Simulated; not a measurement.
# Mn2Ni, PBE: a self-consistent calculation at fixed positions

Program: an electronic-structure code (development build), plane waves with its own PAW datasets. The cell is a known structure type with other elements put in, then strained and with its atoms displaced. It was generated, and needn't be a real material.

## Input

Lengths are in Å, energies in eV and positions fractional. Keys for the starting density, mixing and convergence are left out.

```yaml
crystal:
  lattice:
    - [-0.001655, 3.14767, 0.004598]
    - [3.175951, -0.001655, -0.001537]
    - [1.58912, 1.567108, -4.009849]
  atoms:
    - { symbol: Mn, position: [0.351906, 0.331571, 0.337328], spin: 4.5, spin_axis: [0.34628, 0.34148, -0.87377] }
    - { symbol: Mn, position: [0.673872, 0.667304, 0.665571], spin: -4.5, spin_axis: [0.34628, 0.34148, -0.87377] }
    - { symbol: Ni, position: [0.010136, 0.013185, 0.978009], spin: 2, spin_axis: [0.34628, 0.34148, -0.87377] }
kpoints:
  mp_grid: { grid: [6, 6, 5], shift: [0.0, 0.5, 0.5] }
magnetization:
  noncollinear: true
  spin_orbit: false
scf:
  occupations: { method: fermi_dirac }
hamiltonian:
  pseudopotentials: { kind: paw }
  xc: pbe
basis:
  ecutwfc: 420
```

## Result

- Free energy: -13637.2703 eV per cell, -4545.7568 eV per atom (its zero depends on the PAW datasets)
- Energy extrapolated to zero smearing: -13637.2206 eV per cell
- Valence electrons: 48
- k-points at the start of the run: 90
- Spin: spinor wavefunctions
- Total spin moment of the cell: about (0.0, 0.0, 0.0) μB

Electrons near each atom are the smooth valence density's integral over a sphere (radii in Å: Mn 1.40, Ni 1.38). The spheres may overlap, only waves up to 11 Å⁻¹ are summed, and the values aren't ionic charges. The spin moments are the program's own, under a smooth weight round each atom that overlaps its neighbours', so an atom can show some of a neighbour's spin and they needn't add up to the total.

| Atom | Electrons | Spin moment (x, y, z), μB |
|---|---|---|
| Mn 1 | 14.44 | 1.05, 1.04, -2.66 |
| Mn 2 | 14.52 | -1.02, -1.01, 2.58 |
| Ni 3 | 17.73 | -0.03, -0.03, 0.08 |

Long-wave Fourier components of the smooth valence density, as its integral over the cell times exp(-iG·r), in electrons:

| h k l | d, Å | Re | Im |
|---|---|---|---|
| 0 0 1 | 4.011 | 2.76 | 2.23 |
| 0 1 1 | 2.954 | 3.40 | 0.81 |
| 0 1 0 | 2.952 | 3.35 | -1.16 |
| 1 0 0 | 2.933 | 2.63 | 0.02 |
| 1 0 1 | 2.927 | 4.19 | 1.85 |
| 1 -1 0 | 2.237 | 27.9 | -1.18 |
| 1 1 1 | 2.235 | 27.9 | -1.53 |
| 0 1 2 | 2.047 | 25.7 | 1.82 |
| 0 1 -1 | 2.045 | 25.6 | -2.14 |
| 1 0 -1 | 2.041 | 25.6 | -3.22 |
| 1 0 2 | 2.035 | 25.4 | 0.74 |
| 0 0 2 | 2.006 | 3.03 | 2.99 |
| 1 -1 -1 | 1.956 | 3.23 | -0.69 |
| 1 1 0 | 1.953 | 3.21 | -0.96 |

This state isn't known to be the ground state.
